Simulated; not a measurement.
# CH4, a composed functional: a self-consistent calculation at fixed positions

Program: an electronic-structure code (development build), plane waves with its own PAW datasets. The system is an isolated atom, molecule or cluster in a periodic box.

## Input

Lengths are in Å, energies in eV and positions fractional. Keys for the starting density, mixing and convergence are left out.

```yaml
crystal:
  lattice:
    - [9.393701, 0.0, 0.0]
    - [0.0, 9.345853, 0.0]
    - [0.0, 0.0, 9.257446]
  atoms:
    - { symbol: C, position: [0.499173924, 0.497013856, 0.502191197] }
    - { symbol: H, position: [0.425406656, 0.559003428, 0.431667966] }
    - { symbol: H, position: [0.559780222, 0.572415391, 0.563925648] }
    - { symbol: H, position: [0.443186223, 0.427584609, 0.568332034] }
    - { symbol: H, position: [0.574593344, 0.43973053, 0.434168616] }
kpoints:
  mp_grid: { grid: [1, 1, 1], shift: [0.0, 0.0, 0.0] }
magnetization:
  spin_polarized: false
scf:
  occupations: { method: fermi_dirac }
  lower_state_search: "off"
hamiltonian:
  pseudopotentials: { kind: paw }
  xc: { exchange: rpw86, correlation: lyp }
basis:
  ecutwfc: 420
```

## Result

- Free energy: -320.1480 eV per cell, -64.0296 eV per atom (its zero depends on the PAW datasets)
- Energy extrapolated to zero smearing: -320.1480 eV per cell
- Valence electrons: 8
- k-points at the start of the run: 1
- Spin: not polarised

Electrons near each atom are the smooth valence density's integral over a sphere (radii in Å: C 1.06, H 0.66). The spheres may overlap, only waves up to 11 Å⁻¹ are summed, and the values aren't ionic charges.

| Atom | Electrons |
|---|---|
| C 1 | 4.64 |
| H 2 | 0.85 |
| H 3 | 0.90 |
| H 4 | 0.95 |
| H 5 | 0.88 |

Long-wave Fourier components of the smooth valence density, as its integral over the cell times exp(-iG·r), in electrons:

| h k l | d, Å | Re | Im |
|---|---|---|---|
| 1 0 0 | 9.394 | -7.29 | 0.00 |
| 0 1 0 | 9.346 | -7.29 | -0.08 |
| 0 0 1 | 9.257 | -7.27 | 0.04 |
| 1 1 0 | 6.625 | 6.67 | 0.08 |
| 1 -1 0 | 6.625 | 6.63 | -0.07 |
| 1 0 1 | 6.594 | 6.64 | -0.07 |
| 1 0 -1 | 6.594 | 6.65 | 0.07 |
| 0 1 1 | 6.577 | 6.65 | 0.05 |
| 0 1 -1 | 6.577 | 6.63 | 0.09 |
| 1 1 1 | 5.388 | -6.09 | -0.23 |
| 1 1 -1 | 5.388 | -6.08 | 0.09 |
| 1 -1 1 | 5.388 | -6.04 | 0.31 |
| 1 -1 -1 | 5.388 | -6.08 | -0.18 |
| 2 0 0 | 4.697 | 5.50 | 0.01 |

This state isn't known to be the ground state.
